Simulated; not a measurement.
# Lu2Br2F4H4, revPBE: a self-consistent calculation at fixed positions

Program: an electronic-structure code (development build), plane waves with its own PAW datasets. The cell is a known structure type with other elements put in, then strained and with its atoms displaced. It was generated, and needn't be a real material.

## Input

Lengths are in Å, energies in eV and positions fractional. Keys for the starting density, mixing and convergence are left out.

```yaml
crystal:
  lattice:
    - [6.466151, 0.065601, -0.099734]
    - [0.03727, 3.751623, 0.049904]
    - [-1.865421, 0.072033, 6.624514]
  atoms:
    - { symbol: Lu, position: [0.271453, 0.252312, 0.106505] }
    - { symbol: Lu, position: [0.717463, 0.753847, 0.896619] }
    - { symbol: Br, position: [0.219947, 0.745081, 0.416544] }
    - { symbol: Br, position: [0.766522, 0.239809, 0.569569] }
    - { symbol: F, position: [0.103387, 0.746411, 0.900883] }
    - { symbol: F, position: [0.892419, 0.245512, 0.093824] }
    - { symbol: H, position: [0.129079, 0.751167, 0.760958] }
    - { symbol: H, position: [0.865151, 0.248342, 0.234516] }
    - { symbol: F, position: [0.532796, 0.736071, 0.151757] }
    - { symbol: F, position: [0.454947, 0.250938, 0.843644] }
    - { symbol: H, position: [0.64132, 0.738803, 0.296237] }
    - { symbol: H, position: [0.354968, 0.234434, 0.700975] }
kpoints:
  mp_grid: { grid: [3, 5, 3], shift: [0.5, 0.5, 0.0] }
magnetization:
  spin_polarized: false
scf:
  occupations: { method: fermi_dirac }
  lower_state_search: "off"
hamiltonian:
  pseudopotentials: { kind: paw }
  xc: revpbe
basis:
  ecutwfc: 420
```

## Result

- Free energy: -38358.8745 eV per cell, -3196.5729 eV per atom (its zero depends on the PAW datasets)
- Energy extrapolated to zero smearing: -38358.7877 eV per cell
- Valence electrons: 96
- k-points at the start of the run: 23
- Spin: not polarised

Electrons near each atom are the smooth valence density's integral over a sphere (radii in Å: Lu 1.40, Br 1.40, F 0.96, H 0.66). The spheres may overlap, only waves up to 11 Å⁻¹ are summed, and the values aren't ionic charges.

| Atom | Electrons |
|---|---|
| Lu 1 | 22.83 |
| Lu 2 | 22.82 |
| Br 3 | 6.11 |
| Br 4 | 6.09 |
| F 5 | 6.83 |
| F 6 | 6.83 |
| H 7 | 0.88 |
| H 8 | 0.85 |
| F 9 | 6.82 |
| F 10 | 6.83 |
| H 11 | 0.82 |
| H 12 | 0.88 |

Long-wave Fourier components of the smooth valence density, as its integral over the cell times exp(-iG·r), in electrons:

| h k l | d, Å | Re | Im |
|---|---|---|---|
| 0 0 1 | 6.593 | 43.1 | -0.52 |
| 1 0 0 | 6.195 | -8.09 | -0.52 |
| 1 0 -1 | 5.342 | 16.0 | 0.64 |
| 1 0 1 | 3.982 | -23.8 | -0.98 |
| 0 1 0 | 3.750 | -0.14 | 0.01 |
| 1 0 -2 | 3.333 | 26.3 | 2.12 |
| 0 1 1 | 3.299 | -16.4 | 1.25 |
| 0 0 2 | 3.297 | 10.5 | 0.12 |
| 1 1 0 | 3.247 | -24.1 | 0.05 |
| 0 1 -1 | 3.222 | 15.8 | -0.53 |
| 2 0 -1 | 3.175 | -21.5 | -1.88 |
| 1 -1 0 | 3.171 | 24.9 | 1.93 |
| 2 0 0 | 3.098 | -26.9 | -1.99 |
| 1 1 -1 | 3.071 | -16.8 | -0.25 |

This state isn't known to be the ground state.
